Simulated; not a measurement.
# Os4Se8, PBE: a self-consistent calculation at fixed positions

Program: an electronic-structure code (development build), plane waves with its own PAW datasets. The cell is a slab in vacuum. It was generated, and needn't be a real material.

## Input

Lengths are in Å, energies in eV and positions fractional. Keys for the starting density, mixing and convergence are left out.

```yaml
crystal:
  lattice:
    - [5.719988, 0.0, 0.0]
    - [-0.197133, 5.714706, 0.0]
    - [0.0, 0.0, 22.69535594]
  atoms:
    - { symbol: Os, position: [0.982482, 0.01755, 0.45789135] }
    - { symbol: Os, position: [0.481861, 0.998901, 0.57537936] }
    - { symbol: Os, position: [0.50196, 0.525803, 0.43698657] }
    - { symbol: Os, position: [0.938527, 0.505526, 0.56348874] }
    - { symbol: Se, position: [0.332503, 0.378458, 0.53537665] }
    - { symbol: Se, position: [0.087168, 0.572022, 0.39884502] }
    - { symbol: Se, position: [0.832969, 0.115824, 0.60115498] }
    - { symbol: Se, position: [0.656599, 0.869455, 0.48522807] }
    - { symbol: Se, position: [0.587815, 0.635251, 0.59189638] }
    - { symbol: Se, position: [0.891132, 0.362411, 0.46529267] }
    - { symbol: Se, position: [0.161047, 0.884909, 0.54208278] }
    - { symbol: Se, position: [0.387639, 0.126383, 0.40870504] }
kpoints:
  mp_grid: { grid: [3, 3, 1], shift: [0.0, 0.0, 0.0] }
magnetization:
  spin_polarized: false
scf:
  occupations: { method: fermi_dirac }
hamiltonian:
  pseudopotentials: { kind: paw }
  xc: pbe
basis:
  ecutwfc: 420
efield:
  axis: 3
  dipole_correction: true
  amplitude: 0.235
```

## Result

- Free energy: -89279.5233 eV per cell, -7439.9603 eV per atom (its zero depends on the PAW datasets)
- Energy extrapolated to zero smearing: -89279.4159 eV per cell
- Valence electrons: 192
- k-points at the start of the run: 5
- Spin: not polarised

Electrons near each atom are the smooth valence density's integral over a sphere (radii in Å: Os 1.40, Se 1.40). The spheres may overlap, only waves up to 11 Å⁻¹ are summed, and the values aren't ionic charges.

| Atom | Electrons |
|---|---|
| Os 1 | 15.69 |
| Os 2 | 15.86 |
| Os 3 | 14.94 |
| Os 4 | 15.21 |
| Se 5 | 15.30 |
| Se 6 | 15.15 |
| Se 7 | 15.49 |
| Se 8 | 15.82 |
| Se 9 | 15.69 |
| Se 10 | 16.11 |
| Se 11 | 15.98 |
| Se 12 | 15.05 |

Long-wave Fourier components of the smooth valence density, as the integral over the cell of the density times exp(-iG·r), in electrons:

| h k l | d, Å | Re | Im |
|---|---|---|---|
| 0 0 1 | 22.695 | -173 | 5.84 |
| 0 0 2 | 11.348 | 122 | -9.79 |
| 0 0 3 | 7.565 | -56.8 | 10.6 |
| 1 0 0 | 5.717 | -1.09 | 4.77 |
| 0 1 0 | 5.715 | -0.55 | -2.37 |
| 0 0 4 | 5.674 | -2.28 | -8.25 |
| 1 0 1 | 5.543 | -12.2 | -8.63 |
| 1 0 -1 | 5.543 | 13.0 | 0.22 |
| 0 1 1 | 5.542 | -3.39 | 9.24 |
| 0 1 -1 | 5.542 | 3.44 | -5.55 |
| 1 0 2 | 5.105 | 19.4 | 10.1 |
| 1 0 -2 | 5.105 | -16.1 | -4.40 |
| 0 1 2 | 5.104 | 7.98 | -11.8 |
| 0 1 -2 | 5.104 | -5.16 | 10.8 |

This state isn't known to be the ground state.
